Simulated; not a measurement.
# Sm5CAs2O6, PBE +U: a self-consistent calculation at fixed positions

Program: an electronic-structure code (development build), plane waves with its own PAW datasets. The cell is a crystal's, with a point defect. It was generated, and needn't be a real material.

## Input

Lengths are in Å, energies in eV and positions fractional. Keys for the starting density, mixing and convergence are left out.

```yaml
crystal:
  lattice:
    - [-0.011437, 3.82194, -0.003391]
    - [6.550791, -1.930271, -0.021771]
    - [-0.964041, 1.922913, -10.306662]
  atoms:
    - { symbol: Sm, position: [0.125974, 0.794699, 0.554657], spin: 5.0 }
    - { symbol: Sm, position: [0.875658, 0.202571, 0.44169], spin: 5.0 }
    - { symbol: Sm, position: [0.335355, 0.895194, 0.207739], spin: 5.0 }
    - { symbol: Sm, position: [0.656814, 0.102672, 0.788599], spin: 5.0 }
    - { symbol: C, position: [0.859845, 0.651343, 0.903681] }
    - { symbol: Sm, position: [0.121185, 0.346053, 0.099104], spin: 5.0 }
    - { symbol: As, position: [0.381279, 0.444071, 0.682116] }
    - { symbol: As, position: [0.611547, 0.559146, 0.318178] }
    - { symbol: O, position: [0.320922, 0.037635, 0.412567] }
    - { symbol: O, position: [0.684884, 0.971573, 0.590471] }
    - { symbol: O, position: [0.325072, 0.681804, 0.009202] }
    - { symbol: O, position: [0.670349, 0.310985, 0.983877] }
    - { symbol: O, position: [0.926839, 0.070885, 0.198822] }
    - { symbol: O, position: [0.067121, 0.9304, 0.805595] }
kpoints:
  mp_grid: { grid: [5, 3, 2], shift: [0.5, 0.0, 0.5] }
magnetization:
  spin_polarized: true
scf:
  occupations: { method: fermi_dirac }
hamiltonian:
  pseudopotentials: { kind: paw }
  xc: pbe
  hubbard:
    sites: [{ species: Sm, l: f, u_eff: 5.0 }]
    projectors: all-electron-ortho-atomic
basis:
  ecutwfc: 420
```

## Result

- Free energy: -54594.9654 eV per cell, -3899.6404 eV per atom (its zero depends on the PAW datasets)
- Energy extrapolated to zero smearing: -54594.8630 eV per cell
- Valence electrons: 150
- k-points at the start of the run: 15
- Spin: collinear
- Total spin moment of the cell: about 25.0 μB

Electrons near each atom are the smooth valence density's integral over a sphere (radii in Å: Sm 1.40, C 1.06, As 1.40, O 0.95). The spheres may overlap, only waves up to 11 Å⁻¹ are summed, and the values aren't ionic charges. The spin moments are the program's own, from other spheres that don't overlap.

| Atom | Electrons | Spin moment, μB |
|---|---|---|
| Sm 1 | 13.70 | 4.91 |
| Sm 2 | 13.77 | 4.87 |
| Sm 3 | 13.77 | 4.88 |
| Sm 4 | 13.82 | 4.83 |
| C 5 | 2.82 | 0.02 |
| Sm 6 | 13.78 | 4.83 |
| As 7 | 13.82 | -0.10 |
| As 8 | 14.02 | -0.17 |
| O 9 | 5.81 | -0.05 |
| O 10 | 5.81 | -0.05 |
| O 11 | 5.46 | -0.06 |
| O 12 | 5.66 | -0.06 |
| O 13 | 5.76 | -0.05 |
| O 14 | 5.61 | -0.05 |

Long-wave Fourier components of the smooth valence density, as its integral over the cell times exp(-iG·r), in electrons:

| h k l | d, Å | Re | Im |
|---|---|---|---|
| 0 0 1 | 10.308 | -11.6 | -6.46 |
| 0 1 0 | 6.519 | 10.9 | -8.32 |
| 0 1 -1 | 5.746 | -12.0 | -9.49 |
| 0 1 1 | 5.301 | -6.87 | -2.99 |
| 0 0 2 | 5.154 | -7.76 | -8.14 |
| 0 1 -2 | 4.231 | -9.49 | -6.33 |
| 0 1 2 | 3.879 | -1.56 | 2.21 |
| 1 -1 1 | 3.633 | -3.04 | 4.56 |
| 1 0 0 | 3.620 | -4.32 | -5.45 |
| 1 -1 0 | 3.600 | -7.21 | 8.14 |
| 1 0 1 | 3.591 | -4.49 | -7.75 |
| 0 0 3 | 3.436 | -3.00 | -6.86 |
| 1 -1 2 | 3.276 | 1.39 | 1.13 |
| 1 0 -1 | 3.263 | 4.36 | -0.37 |

This state isn't known to be the ground state. An open f shell has many self-consistent states, and a run often ends in a higher one.
